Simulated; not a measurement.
# Lu2Ni4, PBE: a self-consistent calculation at fixed positions

Program: an electronic-structure code (development build), plane waves with its own PAW datasets. The cell matches entry 1522270 of the Crystallography Open Database, at 0.974 times its volume per atom.

## Input

Lengths are in Å, energies in eV and positions fractional. Keys for the starting density, mixing and convergence are left out.

```yaml
crystal:
  lattice:
    - [0.0, 3.51102, 3.51102]
    - [3.51102, 0.0, 3.51102]
    - [3.51102, 3.51102, 0.0]
  atoms:
    - { symbol: Lu, position: [0.0, 0.0, 0.0] }
    - { symbol: Lu, position: [0.25, 0.25, 0.25] }
    - { symbol: Ni, position: [0.625, 0.625, 0.625] }
    - { symbol: Ni, position: [0.125, 0.625, 0.625] }
    - { symbol: Ni, position: [0.625, 0.625, 0.125] }
    - { symbol: Ni, position: [0.625, 0.125, 0.625] }
kpoints:
  mp_grid: { grid: [5, 5, 5], shift: [0.0, 0.0, 0.0] }
magnetization:
  spin_polarized: false
scf:
  occupations: { method: fermi_dirac, width: 0.1024 }
  lower_state_search: "off"
hamiltonian:
  pseudopotentials: { kind: paw }
  xc: pbe
basis:
  ecutwfc: 420
```

## Result

- Free energy: -52826.7281 eV per cell, -8804.4547 eV per atom (its zero depends on the PAW datasets)
- Energy extrapolated to zero smearing: -52826.6536 eV per cell
- Valence electrons: 122
- k-points at the start of the run: 10
- Spin: not polarised

Electrons near each atom are the smooth valence density's integral over a sphere (radii in Å: Lu 1.40, Ni 1.38). The spheres may overlap, only waves up to 11 Å⁻¹ are summed, and the values aren't ionic charges.

| Atom | Electrons |
|---|---|
| Lu 1 | 22.96 |
| Lu 2 | 22.96 |
| Ni 3 | 17.90 |
| Ni 4 | 17.90 |
| Ni 5 | 17.90 |
| Ni 6 | 17.90 |

Long-wave Fourier components of the smooth valence density, as its integral over the cell times exp(-iG·r), in electrons:

| h k l | d, Å | Re | Im |
|---|---|---|---|
| 0 1 0 | 4.054 | -1.78 | 1.78 |
| 1 0 0 | 4.054 | -1.78 | 1.78 |
| 1 1 1 | 4.054 | -1.78 | -1.78 |
| 0 0 1 | 4.054 | -1.78 | 1.78 |
| 0 1 -1 | 2.483 | 30.3 | 0.00 |
| 1 0 -1 | 2.483 | 30.3 | 0.00 |
| 1 1 2 | 2.483 | 30.3 | 0.00 |
| 1 2 1 | 2.483 | 30.3 | 0.00 |
| 1 -1 0 | 2.483 | 30.3 | 0.00 |
| 2 1 1 | 2.483 | 30.3 | 0.00 |
| 0 2 1 | 2.117 | 28.8 | 28.8 |
| 1 2 2 | 2.117 | 28.8 | -28.8 |
| 1 -1 1 | 2.117 | 28.8 | -28.8 |
| 1 -1 -1 | 2.117 | 28.8 | 28.8 |

This state isn't known to be the ground state.
